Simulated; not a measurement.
# AlSe6AgP2, r2SCAN: a self-consistent calculation at fixed positions

Program: an electronic-structure code (development build), plane waves with its own PAW datasets. The cell is a known structure type with other elements put in, then strained and with its atoms displaced. It was generated, and needn't be a real material.

## Input

Lengths are in Å, energies in eV and positions fractional. Keys for the starting density, mixing and convergence are left out.

```yaml
crystal:
  lattice:
    - [6.294406, -0.010595, -0.012954]
    - [3.156411, -5.615195, -0.048915]
    - [2.019478, -0.05485, -6.726337]
  atoms:
    - { symbol: Al, position: [0.301817, 0.34073, 0.020448] }
    - { symbol: Se, position: [0.399467, 0.647013, 0.723571] }
    - { symbol: Se, position: [0.965243, 0.625189, 0.265891] }
    - { symbol: Ag, position: [0.661196, 0.656663, 0.024146] }
    - { symbol: Se, position: [0.738832, 0.06935, 0.717236] }
    - { symbol: Se, position: [0.229824, 0.050427, 0.258603] }
    - { symbol: P, position: [0.048783, 0.980702, 0.862396] }
    - { symbol: P, position: [0.938524, 0.012525, 0.169584] }
    - { symbol: Se, position: [0.565517, 0.328093, 0.255712] }
    - { symbol: Se, position: [0.12266, 0.297229, 0.772616] }
kpoints:
  mp_grid: { grid: [4, 3, 3], shift: [0.0, 0.5, 0.5] }
magnetization:
  spin_polarized: false
scf:
  occupations: { method: fermi_dirac }
  lower_state_search: "off"
hamiltonian:
  pseudopotentials: { kind: paw }
  xc: r2scan
basis:
  ecutwfc: 500
```

## Result

- Free energy: -42534.1323 eV per cell, -4253.4132 eV per atom (its zero depends on the PAW datasets)
- Energy extrapolated to zero smearing: -42534.1315 eV per cell
- Valence electrons: 128
- k-points at the start of the run: 19
- Spin: not polarised

Electrons near each atom are the smooth valence density's integral over a sphere (radii in Å: Al 1.40, Se 1.40, Ag 1.40, P 1.39). The spheres may overlap, only waves up to 11 Å⁻¹ are summed, and the values aren't ionic charges.

| Atom | Electrons |
|---|---|
| Al 1 | 2.13 |
| Se 2 | 14.97 |
| Se 3 | 15.01 |
| Ag 4 | 17.91 |
| Se 5 | 15.02 |
| Se 6 | 15.13 |
| P 7 | 5.03 |
| P 8 | 5.02 |
| Se 9 | 15.11 |
| Se 10 | 15.12 |

Long-wave Fourier components of the smooth valence density, as its integral over the cell times exp(-iG·r), in electrons:

| h k l | d, Å | Re | Im |
|---|---|---|---|
| 0 0 1 | 6.722 | 17.5 | -3.71 |
| 0 1 0 | 5.609 | -6.15 | -2.44 |
| 1 0 0 | 5.311 | -2.35 | 3.42 |
| 1 1 0 | 5.305 | 1.43 | -8.60 |
| 1 1 1 | 4.824 | -8.32 | -6.45 |
| 1 0 1 | 4.784 | -0.50 | 6.00 |
| 0 1 1 | 4.339 | -4.57 | 13.1 |
| 0 1 -1 | 4.275 | -9.47 | 4.98 |
| 1 0 -1 | 3.740 | -5.20 | 12.1 |
| 1 1 -1 | 3.717 | -6.64 | -24.1 |
| 0 0 2 | 3.361 | -55.0 | -4.78 |
| 1 1 2 | 3.250 | -7.14 | -22.1 |
| 1 0 2 | 3.224 | 1.01 | 27.2 |
| 1 -1 0 | 3.179 | 16.6 | 0.10 |

This state isn't known to be the ground state.
